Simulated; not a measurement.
# NbI2, B3LYP: a self-consistent calculation at fixed positions

Program: an electronic-structure code (development build), plane waves with its own PAW datasets. The system is an isolated atom, molecule or cluster in a periodic box.

## Input

Lengths are in Å, energies in eV and positions fractional. Keys for the starting density, mixing and convergence are left out.

```yaml
crystal:
  lattice:
    - [15.740266, 0.0, 0.0]
    - [0.0, 15.740266, 0.0]
    - [0.0, 0.0, 15.740266]
  atoms:
    - { symbol: Nb, position: [0.5, 0.5, 0.5], spin: 1 }
    - { symbol: I, position: [0.5, 0.5, 0.6906231] }
    - { symbol: I, position: [0.5, 0.5, 0.3093769] }
kpoints:
  mp_grid: { grid: [1, 1, 1], shift: [0, 0, 0] }
magnetization:
  spin_polarized: true
scf:
  occupations: { method: fermi_dirac, width: 0.0125 }
hamiltonian:
  pseudopotentials: { kind: paw }
  xc: b3lyp
basis:
  ecutwfc: 420
```

## Result

- Free energy: -19618.6424 eV per cell, -6539.5475 eV per atom (its zero depends on the PAW datasets)
- Valence electrons: 47
- k-points at the start of the run: 1
- Spin: collinear
- Total spin moment of the cell: about 3.0 μB

Electrons near each atom are the smooth valence density's integral over a sphere (radii in Å: Nb 1.40, I 1.40). The spheres may overlap, only waves up to 11 Å⁻¹ are summed, and the values aren't ionic charges. The spin moments are the program's own, from other spheres that don't overlap.

| Atom | Electrons | Spin moment, μB |
|---|---|---|
| Nb 1 | 10.81 | 2.28 |
| I 2 | 15.04 | -0.07 |
| I 3 | 15.04 | -0.07 |

Long-wave Fourier components of the smooth valence density, as its integral over the cell times exp(-iG·r), in electrons:

| h k l | d, Å | Re | Im |
|---|---|---|---|
| 0 0 1 | 15.740 | -24.5 | 0.00 |
| 0 1 0 | 15.740 | -45.8 | 0.00 |
| 1 0 0 | 15.740 | -45.8 | 0.00 |
| 0 1 1 | 11.130 | 23.9 | 0.00 |
| 0 1 -1 | 11.130 | 23.9 | 0.00 |
| 1 0 1 | 11.130 | 23.9 | 0.00 |
| 1 0 -1 | 11.130 | 23.9 | 0.00 |
| 1 1 0 | 11.130 | 44.7 | 0.00 |
| 1 -1 0 | 11.130 | 44.7 | 0.00 |
| 1 1 1 | 9.088 | -23.3 | 0.00 |
| 1 1 -1 | 9.088 | -23.3 | 0.00 |
| 1 -1 1 | 9.088 | -23.3 | 0.00 |
| 1 -1 -1 | 9.088 | -23.3 | 0.00 |
| 0 0 2 | 7.870 | -11.8 | 0.00 |

This state isn't known to be the ground state.
